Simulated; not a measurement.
# CoPtF6, r2SCAN: a self-consistent calculation at fixed positions

Program: an electronic-structure code (development build), plane waves with its own PAW datasets. The cell is a known structure type with other elements put in, at an estimated volume. It was generated, and needn't be a real material.

## Input

Lengths are in Å, energies in eV and positions fractional. Keys for the starting density, mixing and convergence are left out.

```yaml
crystal:
  lattice:
    - [4.929051, 0.0, 0.0]
    - [-2.464525, 4.268687, 0.0]
    - [0.0, -2.845788, 4.668803]
  atoms:
    - { symbol: Co, position: [0.0, 0.0, 0.0] }
    - { symbol: Pt, position: [0.5, 0.0, 0.5] }
    - { symbol: F, position: [0.2743, 0.1651, 0.7361] }
    - { symbol: F, position: [0.571, 0.8453, 0.7361] }
    - { symbol: F, position: [0.8908, 0.4618, 0.7361] }
    - { symbol: F, position: [0.7257, 0.8349, 0.2639] }
    - { symbol: F, position: [0.429, 0.1547, 0.2639] }
    - { symbol: F, position: [0.1092, 0.5382, 0.2639] }
kpoints:
  mp_grid: { grid: [5, 5, 4], shift: [0.0, 0.0, 0.0] }
magnetization:
  spin_polarized: false
scf:
  occupations: { method: fermi_dirac }
  lower_state_search: "off"
hamiltonian:
  pseudopotentials: { kind: paw }
  xc: r2scan
basis:
  ecutwfc: 500
```

## Result

- Free energy: -22521.3470 eV per cell, -2815.1684 eV per atom (its zero depends on the PAW datasets)
- Energy extrapolated to zero smearing: -22521.2380 eV per cell
- Valence electrons: 77
- k-points at the start of the run: 51
- Spin: not polarised

Electrons near each atom are the smooth valence density's integral over a sphere (radii in Å: Co 1.39, Pt 1.40, F 0.96). The spheres may overlap, only waves up to 11 Å⁻¹ are summed, and the values aren't ionic charges.

| Atom | Electrons |
|---|---|
| Co 1 | 16.02 |
| Pt 2 | 18.16 |
| F 3 | 6.77 |
| F 4 | 6.77 |
| F 5 | 6.77 |
| F 6 | 6.77 |
| F 7 | 6.77 |
| F 8 | 6.77 |

Long-wave Fourier components of the smooth valence density, as its integral over the cell times exp(-iG·r), in electrons:

| h k l | d, Å | Re | Im |
|---|---|---|---|
| 0 0 1 | 4.669 | -2.80 | 0.00 |
| 0 1 -1 | 4.083 | -2.56 | 0.00 |
| 1 0 0 | 4.083 | -2.56 | 0.00 |
| 1 -1 0 | 4.083 | -2.56 | 0.00 |
| 1 0 -1 | 3.645 | 26.8 | 0.00 |
| 1 -1 1 | 3.645 | 26.8 | 0.00 |
| 0 1 0 | 3.645 | 26.8 | 0.00 |
| 0 1 -2 | 2.707 | 20.8 | 0.00 |
| 1 -1 -1 | 2.707 | 20.8 | 0.00 |
| 1 0 1 | 2.707 | 20.8 | 0.00 |
| 1 1 -1 | 2.465 | 5.87 | 0.00 |
| 1 -2 1 | 2.465 | 5.87 | 0.00 |
| 2 -1 0 | 2.465 | 5.87 | 0.00 |
| 1 0 -2 | 2.342 | 5.15 | 0.00 |

This state isn't known to be the ground state.
